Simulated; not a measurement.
# In2Fe2O8, a composed functional: a self-consistent calculation at fixed positions

Program: an electronic-structure code (development build), plane waves with its own PAW datasets. The cell is a known structure type with other elements put in, at an estimated volume. It was generated, and needn't be a real material.

## Input

Lengths are in Å, energies in eV and positions fractional. Keys for the starting density, mixing and convergence are left out.

```yaml
crystal:
  lattice:
    - [5.06244647, 0.0, 0.0]
    - [0.0, 5.67940778, 0.0]
    - [-0.09384816, 0.0, 4.75791188]
  atoms:
    - { symbol: In, position: [0.25, 0.3175, 0.5] }
    - { symbol: In, position: [0.75, 0.6825, 0.5] }
    - { symbol: Fe, position: [0.25, 0.8221, 0.0] }
    - { symbol: Fe, position: [0.75, 0.1779, 0.0] }
    - { symbol: O, position: [0.901, 0.382, 0.26] }
    - { symbol: O, position: [0.599, 0.382, 0.74] }
    - { symbol: O, position: [0.099, 0.618, 0.74] }
    - { symbol: O, position: [0.401, 0.618, 0.26] }
    - { symbol: O, position: [0.438, 0.102, 0.217] }
    - { symbol: O, position: [0.062, 0.102, 0.783] }
    - { symbol: O, position: [0.562, 0.898, 0.783] }
    - { symbol: O, position: [0.938, 0.898, 0.217] }
kpoints:
  mp_grid: { grid: [4, 3, 4], shift: [0.5, 0.5, 0.5] }
magnetization:
  spin_polarized: false
scf:
  occupations: { method: gaussian, width: 0.2259 }
  lower_state_search: "off"
hamiltonian:
  pseudopotentials: { kind: paw }
  xc: { exchange: { rpw86: 0.8, rpbe: 0.2 }, correlation: pbesol }
basis:
  ecutwfc: 420
```

## Result

- Free energy: -24889.2475 eV per cell, -2074.1040 eV per atom (its zero depends on the PAW datasets)
- Energy extrapolated to zero smearing: -24889.0619 eV per cell
- Valence electrons: 106
- k-points at the start of the run: 16
- Spin: not polarised

Electrons near each atom are the smooth valence density's integral over a sphere (radii in Å: In 1.40, Fe 1.40, O 0.95). The spheres may overlap, only waves up to 11 Å⁻¹ are summed, and the values aren't ionic charges.

| Atom | Electrons |
|---|---|
| In 1 | 11.76 |
| In 2 | 11.76 |
| Fe 3 | 16.40 |
| Fe 4 | 16.40 |
| O 5 | 5.63 |
| O 6 | 5.63 |
| O 7 | 5.63 |
| O 8 | 5.63 |
| O 9 | 5.59 |
| O 10 | 5.59 |
| O 11 | 5.59 |
| O 12 | 5.59 |

Long-wave Fourier components of the smooth valence density, as its integral over the cell times exp(-iG·r), in electrons:

| h k l | d, Å | Re | Im |
|---|---|---|---|
| 0 1 0 | 5.679 | 4.98 | 0.00 |
| 0 0 1 | 4.758 | 10.2 | 0.00 |
| 1 1 0 | 3.779 | 9.69 | 0.00 |
| 1 -1 0 | 3.779 | -9.69 | 0.00 |
| 0 1 1 | 3.647 | 21.9 | 0.00 |
| 0 1 -1 | 3.647 | 21.9 | 0.00 |
| 1 1 -1 | 2.981 | 32.4 | 0.00 |
| 1 -1 -1 | 2.981 | -32.4 | 0.00 |
| 1 1 1 | 2.938 | 31.9 | 0.00 |
| 1 -1 1 | 2.938 | -31.9 | 0.00 |
| 0 2 0 | 2.840 | -16.5 | 0.00 |
| 2 0 0 | 2.531 | -16.9 | 0.00 |
| 1 2 0 | 2.477 | 10.7 | 0.00 |
| 1 -2 0 | 2.477 | -10.7 | 0.00 |

This state isn't known to be the ground state.
